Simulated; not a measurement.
# Pb2S4N4C4P2Cu3K3, a composed functional: a self-consistent calculation at fixed positions

Program: an electronic-structure code (development build), plane waves with its own PAW datasets. The cell is a stack of two films. It was generated, and needn't be a real material.

## Input

Lengths are in Å, energies in eV and positions fractional. Keys for the starting density, mixing and convergence are left out.

```yaml
crystal:
  lattice:
    - [5.519669, 0.01835, 0.08204]
    - [2.410326, 5.134075, 0.069109]
    - [0.218795, 0.099567, 15.140221]
  atoms:
    - { symbol: Pb, position: [0.349448, 0.985841, 0.183248] }
    - { symbol: Pb, position: [0.587913, 0.785783, 0.461183] }
    - { symbol: S, position: [0.223292, 0.518751, 0.138754] }
    - { symbol: S, position: [0.81719, 0.109327, 0.22708] }
    - { symbol: S, position: [0.717135, 0.255401, 0.507904] }
    - { symbol: S, position: [0.126061, 0.656921, 0.418694] }
    - { symbol: "N", position: [0.736476, 0.699501, 0.073084] }
    - { symbol: "N", position: [0.638031, 0.601805, 0.293192] }
    - { symbol: "N", position: [0.164531, 0.032151, 0.011466] }
    - { symbol: "N", position: [0.302147, 0.167945, 0.352337] }
    - { symbol: C, position: [0.940989, 0.619977, 0.099234] }
    - { symbol: C, position: [0.71499, 0.39747, 0.267205] }
    - { symbol: C, position: [0.002426, 0.15123, 0.547218] }
    - { symbol: C, position: [0.223043, 0.37398, 0.380142] }
    - { symbol: P, position: [0.644764, 0.82024, 0.727812] }
    - { symbol: P, position: [0.977187, 0.151064, 0.947682] }
    - { symbol: Cu, position: [0.474368, 0.649946, 0.633835] }
    - { symbol: Cu, position: [0.983095, 0.645914, 0.634109] }
    - { symbol: Cu, position: [0.478016, 0.149344, 0.634016] }
    - { symbol: K, position: [0.311505, 0.481995, 0.838655] }
    - { symbol: K, position: [0.977717, 0.145479, 0.747428] }
    - { symbol: K, position: [0.644269, 0.814699, 0.929455] }
kpoints:
  mp_grid: { grid: [4, 4, 2], shift: [0.0, 0.0, 0.5] }
magnetization:
  spin_polarized: false
scf:
  occupations: { method: fermi_dirac }
  lower_state_search: "off"
hamiltonian:
  pseudopotentials: { kind: paw }
  xc: { exchange: { rpw86: 0.54, pbe: 0.46 }, correlation: lda }
basis:
  ecutwfc: 420
```

## Result

- Free energy: -56678.8159 eV per cell, -2576.3098 eV per atom (its zero depends on the PAW datasets)
- Energy extrapolated to zero smearing: -56678.6728 eV per cell
- Valence electrons: 182
- k-points at the start of the run: 16
- Spin: not polarised

Electrons near each atom are the smooth valence density's integral over a sphere (radii in Å: Pb 1.40, S 1.32, N 1.02, C 1.06, P 1.39, Cu 1.40, K 1.40). The spheres may overlap, only waves up to 11 Å⁻¹ are summed, and the values aren't ionic charges.

| Atom | Electrons |
|---|---|
| Pb 1 | 11.83 |
| Pb 2 | 11.89 |
| S 3 | 5.92 |
| S 4 | 5.79 |
| S 5 | 5.90 |
| S 6 | 5.84 |
| N 7 | 5.59 |
| N 8 | 5.47 |
| N 9 | 5.23 |
| N 10 | 5.42 |
| C 11 | 5.33 |
| C 12 | 5.11 |
| C 13 | 3.84 |
| C 14 | 5.09 |
| P 15 | 4.87 |
| P 16 | 6.04 |
| Cu 17 | 18.52 |
| Cu 18 | 18.43 |
| Cu 19 | 18.49 |
| K 20 | 7.83 |
| K 21 | 7.91 |
| K 22 | 8.00 |

Long-wave Fourier components of the smooth valence density, as its integral over the cell times exp(-iG·r), in electrons:

| h k l | d, Å | Re | Im |
|---|---|---|---|
| 0 0 1 | 15.134 | -34.1 | 20.8 |
| 0 0 2 | 7.567 | -5.61 | -44.4 |
| 0 1 0 | 5.126 | -0.56 | 20.2 |
| 0 0 3 | 5.045 | 24.7 | 20.0 |
| 1 0 0 | 4.988 | -22.4 | -1.45 |
| 0 1 1 | 4.874 | 4.12 | -11.7 |
| 0 1 -1 | 4.836 | 16.3 | 2.52 |
| 1 0 1 | 4.767 | 13.9 | -7.31 |
| 1 1 0 | 4.724 | -24.1 | -8.69 |
| 1 0 -1 | 4.708 | 19.3 | -0.53 |
| 1 1 1 | 4.551 | -12.3 | -6.33 |
| 1 1 -1 | 4.470 | 18.9 | -9.35 |
| 0 1 2 | 4.270 | 14.1 | 12.6 |
| 0 1 -2 | 4.218 | -9.88 | 10.7 |

This state isn't known to be the ground state.
